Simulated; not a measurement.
# Tb2Pt6, PBE: a self-consistent calculation at fixed positions

Program: an electronic-structure code (development build), plane waves with its own PAW datasets. The cell matches entry 2310231 of the Crystallography Open Database, at 0.966 times its volume per atom.

## Input

Lengths are in Å, energies in eV and positions fractional. Keys for the starting density, mixing and convergence are left out.

```yaml
crystal:
  lattice:
    - [4.03678577, 4.03678577, 0.0]
    - [4.03678577, -4.03678577, 0.0]
    - [0.0, 0.0, 4.03678577]
  atoms:
    - { symbol: Tb, position: [0.0, 0.0, 0.0] }
    - { symbol: Tb, position: [0.5, 0.5, 0.0] }
    - { symbol: Pt, position: [0.25, 0.75, 0.5] }
    - { symbol: Pt, position: [0.75, 0.25, 0.5] }
    - { symbol: Pt, position: [0.25, 0.25, 0.5] }
    - { symbol: Pt, position: [0.75, 0.75, 0.5] }
    - { symbol: Pt, position: [0.0, 0.5, 0.0] }
    - { symbol: Pt, position: [0.5, 0.0, 0.0] }
kpoints:
  mp_grid: { grid: [3, 3, 5], shift: [0.5, 0.5, 0.0] }
magnetization:
  spin_polarized: true
scf:
  occupations: { method: fermi_dirac }
hamiltonian:
  pseudopotentials: { kind: paw }
  xc: pbe
basis:
  ecutwfc: 420
```

## Result

- Free energy: -95033.0202 eV per cell, -11879.1275 eV per atom (its zero depends on the PAW datasets)
- Energy extrapolated to zero smearing: -95032.7979 eV per cell
- Valence electrons: 146
- k-points at the start of the run: 9
- Spin: collinear
- Total spin moment of the cell: about 12.6 μB

Electrons near each atom are the smooth valence density's integral over a sphere (radii in Å: Tb 1.40, Pt 1.40). The spheres may overlap, only waves up to 11 Å⁻¹ are summed, and the values aren't ionic charges. The spin moments are the program's own, from other spheres that don't overlap.

| Atom | Electrons | Spin moment, μB |
|---|---|---|
| Tb 1 | 17.08 | 6.05 |
| Tb 2 | 17.08 | 6.05 |
| Pt 3 | 17.11 | 0.08 |
| Pt 4 | 17.11 | 0.08 |
| Pt 5 | 17.11 | 0.08 |
| Pt 6 | 17.11 | 0.08 |
| Pt 7 | 17.10 | 0.07 |
| Pt 8 | 17.10 | 0.07 |

Long-wave Fourier components of the smooth valence density, as its integral over the cell times exp(-iG·r), in electrons:

| h k l | d, Å | Re | Im |
|---|---|---|---|
| 0 0 1 | 4.037 | 1.00 | 0.00 |
| 1 1 0 | 4.037 | 1.04 | 0.00 |
| 1 -1 0 | 4.037 | 1.04 | 0.00 |
| 0 2 0 | 2.854 | 1.36 | 0.00 |
| 1 1 1 | 2.854 | 1.35 | 0.00 |
| 1 1 -1 | 2.854 | 1.35 | 0.00 |
| 1 -1 1 | 2.854 | 1.35 | 0.00 |
| 1 -1 -1 | 2.854 | 1.35 | 0.00 |
| 2 0 0 | 2.854 | 1.36 | 0.00 |
| 0 2 1 | 2.331 | 66.6 | 0.00 |
| 0 2 -1 | 2.331 | 66.6 | 0.00 |
| 2 0 1 | 2.331 | 66.6 | 0.00 |
| 2 0 -1 | 2.331 | 66.6 | 0.00 |
| 0 0 2 | 2.018 | 54.0 | 0.00 |

This state isn't known to be the ground state. An open f shell has many self-consistent states, and a run often ends in a higher one.
